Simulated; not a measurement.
# LiRu2Ge2, PBE with spin-orbit coupling: a self-consistent calculation at fixed positions

Program: an electronic-structure code (development build), plane waves with its own PAW datasets. The cell is a known structure type with other elements put in, at an estimated volume. It was generated, and needn't be a real material.

## Input

Lengths are in Å, energies in eV and positions fractional. Keys for the starting density, mixing and convergence are left out.

```yaml
crystal:
  lattice:
    - [0.0, 3.9114, 0.0]
    - [3.9114, 0.0, 0.0]
    - [1.9557, 1.9557, -4.880067]
  atoms:
    - { symbol: Li, position: [0.0, 0.0, 0.0] }
    - { symbol: Ru, position: [0.75, 0.25, 0.5], spin: 2, spin_axis: [0.34865, 0.34865, -0.86999] }
    - { symbol: Ru, position: [0.25, 0.75, 0.5], spin: 2, spin_axis: [0.34865, 0.34865, -0.86999] }
    - { symbol: Ge, position: [0.3755, 0.3755, 0.249] }
    - { symbol: Ge, position: [0.6245, 0.6245, 0.751] }
kpoints:
  mp_grid: { grid: [5, 5, 4], shift: [0.5, 0.5, 0.5] }
magnetization:
  noncollinear: true
  spin_orbit: true
scf:
  occupations: { method: fermi_dirac }
hamiltonian:
  pseudopotentials: { kind: paw_fr }
  xc: pbe
basis:
  ecutwfc: 420
```

## Result

- Free energy: -20555.2683 eV per cell, -4111.0537 eV per atom (its zero depends on the PAW datasets)
- Energy extrapolated to zero smearing: -20555.2284 eV per cell
- Valence electrons: 63
- k-points at the start of the run: 30
- Spin: spinor wavefunctions, with every site's spin moment under 0.01 μB

Electrons near each atom are the smooth valence density's integral over a sphere (radii in Å: Li 1.40, Ru 1.40, Ge 1.40). The spheres may overlap, only waves up to 11 Å⁻¹ are summed, and the values aren't ionic charges.

| Atom | Electrons |
|---|---|
| Li 1 | 2.63 |
| Ru 2 | 15.66 |
| Ru 3 | 15.66 |
| Ge 4 | 13.92 |
| Ge 5 | 13.92 |

Long-wave Fourier components of the smooth valence density, as its integral over the cell times exp(-iG·r), in electrons:

| h k l | d, Å | Re | Im |
|---|---|---|---|
| 0 0 1 | 4.880 | -23.8 | 0.00 |
| 0 1 0 | 3.631 | -13.1 | 0.00 |
| 0 1 1 | 3.631 | -13.1 | 0.00 |
| 1 0 0 | 3.631 | -13.1 | 0.00 |
| 1 0 1 | 3.631 | -13.1 | 0.00 |
| 1 1 1 | 2.766 | 2.30 | 0.00 |
| 1 -1 0 | 2.766 | 2.30 | 0.00 |
| 0 1 2 | 2.501 | 13.8 | 0.00 |
| 0 1 -1 | 2.501 | 13.8 | 0.00 |
| 1 0 2 | 2.501 | 13.8 | 0.00 |
| 1 0 -1 | 2.501 | 13.8 | 0.00 |
| 1 1 0 | 2.406 | 16.9 | 0.00 |
| 1 1 2 | 2.406 | 16.9 | 0.00 |
| 1 -1 1 | 2.406 | 16.9 | 0.00 |

This state isn't known to be the ground state.
